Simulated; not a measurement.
# Hg3Ge2S8K2, PBE: a self-consistent calculation at fixed positions

Program: an electronic-structure code (development build), plane waves with its own PAW datasets. The cell is strained, with displaced atoms. It was generated, and needn't be a real material.

## Input

Lengths are in Å, energies in eV and positions fractional. Keys for the starting density, mixing and convergence are left out.

```yaml
crystal:
  lattice:
    - [4.95652, 4.294669, -0.085961]
    - [4.761534, -4.070905, -0.03086]
    - [0.908561, 0.0817, -9.864451]
  atoms:
    - { symbol: Hg, position: [0.598817, 0.349437, 0.496537] }
    - { symbol: Hg, position: [0.147251, 0.824561, 0.514515] }
    - { symbol: Hg, position: [0.443968, 0.54637, 0.015121] }
    - { symbol: Ge, position: [0.098936, 0.458469, 0.246727] }
    - { symbol: Ge, position: [0.625849, 0.893037, 0.726082] }
    - { symbol: S, position: [0.244267, 0.240007, 0.433811] }
    - { symbol: S, position: [0.741738, 0.765186, 0.517502] }
    - { symbol: S, position: [0.223853, 0.268673, 0.098166] }
    - { symbol: S, position: [0.687695, 0.769694, 0.911521] }
    - { symbol: S, position: [0.776784, 0.387608, 0.258988] }
    - { symbol: S, position: [0.595981, 0.295028, 0.727866] }
    - { symbol: S, position: [0.142324, 0.784606, 0.21966] }
    - { symbol: S, position: [0.231356, 0.834405, 0.727044] }
    - { symbol: K, position: [0.638087, 0.933614, 0.218242] }
    - { symbol: K, position: [0.052619, 0.335923, 0.756377] }
kpoints:
  mp_grid: { grid: [3, 3, 2], shift: [0.0, 0.5, 0.0] }
magnetization:
  spin_polarized: false
scf:
  occupations: { method: fermi_dirac }
  lower_state_search: "off"
hamiltonian:
  pseudopotentials: { kind: paw }
  xc: pbe
basis:
  ecutwfc: 420
```

## Result

- Free energy: -60327.0680 eV per cell, -4021.8045 eV per atom (its zero depends on the PAW datasets)
- Energy extrapolated to zero smearing: -60327.0665 eV per cell
- Valence electrons: 154
- k-points at the start of the run: 10
- Spin: not polarised

Electrons near each atom are the smooth valence density's integral over a sphere (radii in Å: Hg 1.40, Ge 1.40, S 1.32, K 1.40). The spheres may overlap, only waves up to 11 Å⁻¹ are summed, and the values aren't ionic charges.

| Atom | Electrons |
|---|---|
| Hg 1 | 18.64 |
| Hg 2 | 18.61 |
| Hg 3 | 18.55 |
| Ge 4 | 13.72 |
| Ge 5 | 13.18 |
| S 6 | 5.26 |
| S 7 | 5.23 |
| S 8 | 5.55 |
| S 9 | 5.58 |
| S 10 | 5.35 |
| S 11 | 5.34 |
| S 12 | 5.37 |
| S 13 | 5.35 |
| K 14 | 7.82 |
| K 15 | 7.83 |

Long-wave Fourier components of the smooth valence density, as its integral over the cell times exp(-iG·r), in electrons:

| h k l | d, Å | Re | Im |
|---|---|---|---|
| 0 0 1 | 9.852 | -21.0 | -2.44 |
| 1 0 0 | 6.466 | -17.5 | -6.59 |
| 0 1 0 | 6.185 | -19.3 | 8.62 |
| 1 0 1 | 5.611 | -22.6 | -16.5 |
| 0 1 1 | 5.378 | -23.2 | 21.1 |
| 1 0 -1 | 5.221 | 0.03 | 8.74 |
| 0 1 -1 | 5.109 | -6.33 | -13.7 |
| 0 0 2 | 4.926 | 6.12 | -13.0 |
| 1 1 0 | 4.830 | 10.1 | 10.7 |
| 1 1 1 | 4.525 | -6.65 | -4.45 |
| 1 -1 0 | 4.179 | -0.72 | 3.81 |
| 1 1 -1 | 4.170 | -20.6 | -9.20 |
| 1 0 2 | 4.076 | -26.5 | -7.01 |
| 0 1 2 | 3.965 | -8.58 | 2.14 |

This state isn't known to be the ground state.
